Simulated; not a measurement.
# Sm2P2, PBE: a self-consistent calculation at fixed positions

Program: an electronic-structure code (development build), plane waves with its own PAW datasets. The cell matches entry 9008718 of the Crystallography Open Database, at 0.999 times its volume per atom.

## Input

Lengths are in Å, energies in eV and positions fractional. Keys for the starting density, mixing and convergence are left out.

```yaml
crystal:
  lattice:
    - [2.87857312, 5.75714624, 2.87857312]
    - [2.87857312, 0.0, 2.87857312]
    - [-2.87857312, 0.0, 2.87857312]
  atoms:
    - { symbol: Sm, position: [0.0, 0.0, 0.0], spin: 5.0 }
    - { symbol: Sm, position: [0.5, 0.0, 0.5], spin: 5.0 }
    - { symbol: P, position: [0.0, 0.5, 0.5] }
    - { symbol: P, position: [0.5, 0.5, 0.0] }
kpoints:
  mp_grid: { grid: [3, 5, 5], shift: [0.0, 0.0, 0.0] }
magnetization:
  spin_polarized: true
scf:
  occupations: { method: fermi_dirac, width: 0.1015 }
hamiltonian:
  pseudopotentials: { kind: paw }
  xc: pbe
basis:
  ecutwfc: 420
```

## Result

- Free energy: -18005.5792 eV per cell, -4501.3948 eV per atom (its zero depends on the PAW datasets)
- Energy extrapolated to zero smearing: -18005.3465 eV per cell
- Valence electrons: 42
- k-points at the start of the run: 24
- Spin: collinear
- Total spin moment of the cell: about 10.3 μB

Electrons near each atom are the smooth valence density's integral over a sphere (radii in Å: Sm 1.40, P 1.39). The spheres may overlap, only waves up to 11 Å⁻¹ are summed, and the values aren't ionic charges. The spin moments are the program's own, from other spheres that don't overlap.

| Atom | Electrons | Spin moment, μB |
|---|---|---|
| Sm 1 | 13.72 | 5.25 |
| Sm 2 | 13.72 | 5.25 |
| P 3 | 4.57 | -0.20 |
| P 4 | 4.57 | -0.20 |

Long-wave Fourier components of the smooth valence density, as its integral over the cell times exp(-iG·r), in electrons:

| h k l | d, Å | Re | Im |
|---|---|---|---|
| 0 1 0 | 3.324 | 14.5 | 0.00 |
| 1 0 1 | 3.324 | 14.5 | 0.00 |
| 1 0 -1 | 3.324 | 14.5 | 0.00 |
| 2 1 0 | 3.324 | 14.5 | 0.00 |
| 1 1 1 | 2.879 | 20.0 | 0.00 |
| 1 1 -1 | 2.879 | 20.0 | 0.00 |
| 2 0 0 | 2.879 | 20.0 | 0.00 |
| 0 0 2 | 2.035 | 11.2 | 0.00 |
| 1 -1 1 | 2.035 | 11.2 | 0.00 |
| 1 -1 -1 | 2.035 | 11.2 | 0.00 |
| 2 2 0 | 2.035 | 11.2 | 0.00 |
| 3 1 1 | 2.035 | 11.2 | 0.00 |
| 3 1 -1 | 2.035 | 11.2 | 0.00 |
| 0 1 -2 | 1.736 | 7.83 | 0.00 |

This state isn't known to be the ground state. An open f shell has many self-consistent states, and a run often ends in a higher one.
